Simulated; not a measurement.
# ZnPr, a composed functional: a self-consistent calculation at fixed positions

Program: an electronic-structure code (development build), plane waves with its own PAW datasets. The cell is a known structure type with other elements put in, at an estimated volume. It was generated, and needn't be a real material.

## Input

Lengths are in Å, energies in eV and positions fractional. Keys for the starting density, mixing and convergence are left out.

```yaml
crystal:
  lattice:
    - [3.58418, 0.0, 0.0]
    - [0.0, 3.58418, 0.0]
    - [0.0, 0.0, 3.58418]
  atoms:
    - { symbol: Zn, position: [0.0, 0.0, 0.0] }
    - { symbol: Pr, position: [0.5, 0.5, 0.5] }
kpoints:
  mp_grid: { grid: [5, 5, 5], shift: [0.0, 0.0, 0.0] }
magnetization:
  spin_polarized: false
scf:
  occupations: { method: fermi_dirac, width: 0.0602 }
  lower_state_search: standard
hamiltonian:
  pseudopotentials: { kind: paw }
  xc: { exchange: r2scan, correlation: pbe }
basis:
  ecutwfc: 500
```

## Result

- Free energy: -10271.7932 eV per cell, -5135.8966 eV per atom (its zero depends on the PAW datasets)
- Energy extrapolated to zero smearing: -10271.7346 eV per cell
- Valence electrons: 25
- k-points at the start of the run: 63 (the crystal's symmetry wasn't imposed)
- Spin: not polarised

Electrons near each atom are the smooth valence density's integral over a sphere (radii in Å: Zn 1.40, Pr 1.40). The spheres may overlap, only waves up to 11 Å⁻¹ are summed, and the values aren't ionic charges.

| Atom | Electrons |
|---|---|
| Zn 1 | 11.28 |
| Pr 2 | 10.51 |

Long-wave Fourier components of the smooth valence density, as its integral over the cell times exp(-iG·r), in electrons:

| h k l | d, Å | Re | Im |
|---|---|---|---|
| 0 0 1 | 3.584 | 2.36 | 0.00 |
| 0 1 0 | 3.584 | 2.36 | 0.00 |
| 1 0 0 | 3.584 | 2.36 | 0.00 |
| 0 1 1 | 2.534 | 11.8 | 0.00 |
| 0 1 -1 | 2.534 | 11.8 | 0.00 |
| 1 0 1 | 2.534 | 11.8 | 0.00 |
| 1 0 -1 | 2.534 | 11.8 | 0.00 |
| 1 1 0 | 2.534 | 11.8 | 0.00 |
| 1 -1 0 | 2.534 | 11.8 | 0.00 |
| 1 1 1 | 2.069 | 3.73 | 0.00 |
| 1 1 -1 | 2.069 | 3.73 | 0.00 |
| 1 -1 1 | 2.069 | 3.73 | 0.00 |
| 1 -1 -1 | 2.069 | 3.73 | 0.00 |
| 0 0 2 | 1.792 | 7.43 | 0.00 |

This state isn't known to be the ground state.
